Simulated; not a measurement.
# Cu2Cr2S4, r2SCAN: a self-consistent calculation at fixed positions

Program: an electronic-structure code (development build), plane waves with its own PAW datasets. The cell matches entry 9012113 of the Crystallography Open Database, at 1.041 times its volume per atom.

## Input

Lengths are in Å, energies in eV and positions fractional. Keys for the starting density, mixing and convergence are left out.

```yaml
crystal:
  lattice:
    - [0.0, 2.03695559, 12.63257452]
    - [-1.76404805, -1.01846766, 12.63257452]
    - [1.76404805, -1.01846766, 12.63257452]
  atoms:
    - { symbol: Cu, position: [0.07405, 0.07405, 0.07405], spin: 1.0 }
    - { symbol: Cu, position: [0.57405, 0.57405, 0.57405], spin: -1.0 }
    - { symbol: Cr, position: [0.0, 0.0, 0.0], spin: 3.0 }
    - { symbol: Cr, position: [0.5, 0.5, 0.5], spin: -3.0 }
    - { symbol: S, position: [0.13285, 0.13285, 0.13285] }
    - { symbol: S, position: [0.63285, 0.63285, 0.63285] }
    - { symbol: S, position: [0.37125, 0.37125, 0.37125] }
    - { symbol: S, position: [0.87125, 0.87125, 0.87125] }
kpoints:
  mp_grid: { grid: [6, 6, 6], shift: [0.0, 0.0, 0.0] }
magnetization:
  spin_polarized: true
scf:
  occupations: { method: gaussian, width: 0.044 }
hamiltonian:
  pseudopotentials: { kind: paw }
  xc: r2scan
basis:
  ecutwfc: 500
```

## Result

- Free energy: -23657.1891 eV per cell, -2957.1486 eV per atom (its zero depends on the PAW datasets)
- Energy extrapolated to zero smearing: -23657.1891 eV per cell
- Valence electrons: 90
- k-points at the start of the run: 32
- Spin: collinear
- Total spin moment of the cell: about 0.0 μB

Electrons near each atom are the smooth valence density's integral over a sphere (radii in Å: Cu 1.40, Cr 1.40, S 1.32). The spheres may overlap, only waves up to 11 Å⁻¹ are summed, and the values aren't ionic charges. The spin moments are the program's own, from other spheres that don't overlap.

| Atom | Electrons | Spin moment, μB |
|---|---|---|
| Cu 1 | 18.53 | 0.01 |
| Cu 2 | 18.53 | -0.01 |
| Cr 3 | 13.28 | 2.80 |
| Cr 4 | 13.28 | -2.80 |
| S 5 | 5.50 | 0.08 |
| S 6 | 5.50 | -0.08 |
| S 7 | 5.50 | -0.03 |
| S 8 | 5.50 | 0.03 |

Long-wave Fourier components of the smooth valence density, as its integral over the cell times exp(-iG·r), in electrons:

| h k l | d, Å | Re | Im |
|---|---|---|---|
| 2 2 2 | 6.316 | -3.93 | -12.4 |
| 4 4 4 | 3.158 | 31.8 | 20.8 |
| 1 1 0 | 3.017 | 35.4 | -23.4 |
| 0 1 1 | 3.017 | 35.4 | -23.4 |
| 1 0 1 | 3.017 | 35.4 | -23.4 |
| 2 1 1 | 2.908 | 0.21 | -27.0 |
| 1 2 1 | 2.908 | 0.21 | -27.0 |
| 1 1 2 | 2.908 | 0.21 | -27.0 |
| 3 3 2 | 2.568 | 1.35 | 14.1 |
| 3 2 3 | 2.568 | 1.35 | 14.1 |
| 2 3 3 | 2.568 | 1.35 | 14.1 |
| 3 4 3 | 2.379 | 11.9 | 26.1 |
| 4 3 3 | 2.379 | 11.9 | 26.1 |
| 3 3 4 | 2.379 | 11.9 | 26.1 |

This state isn't known to be the ground state.
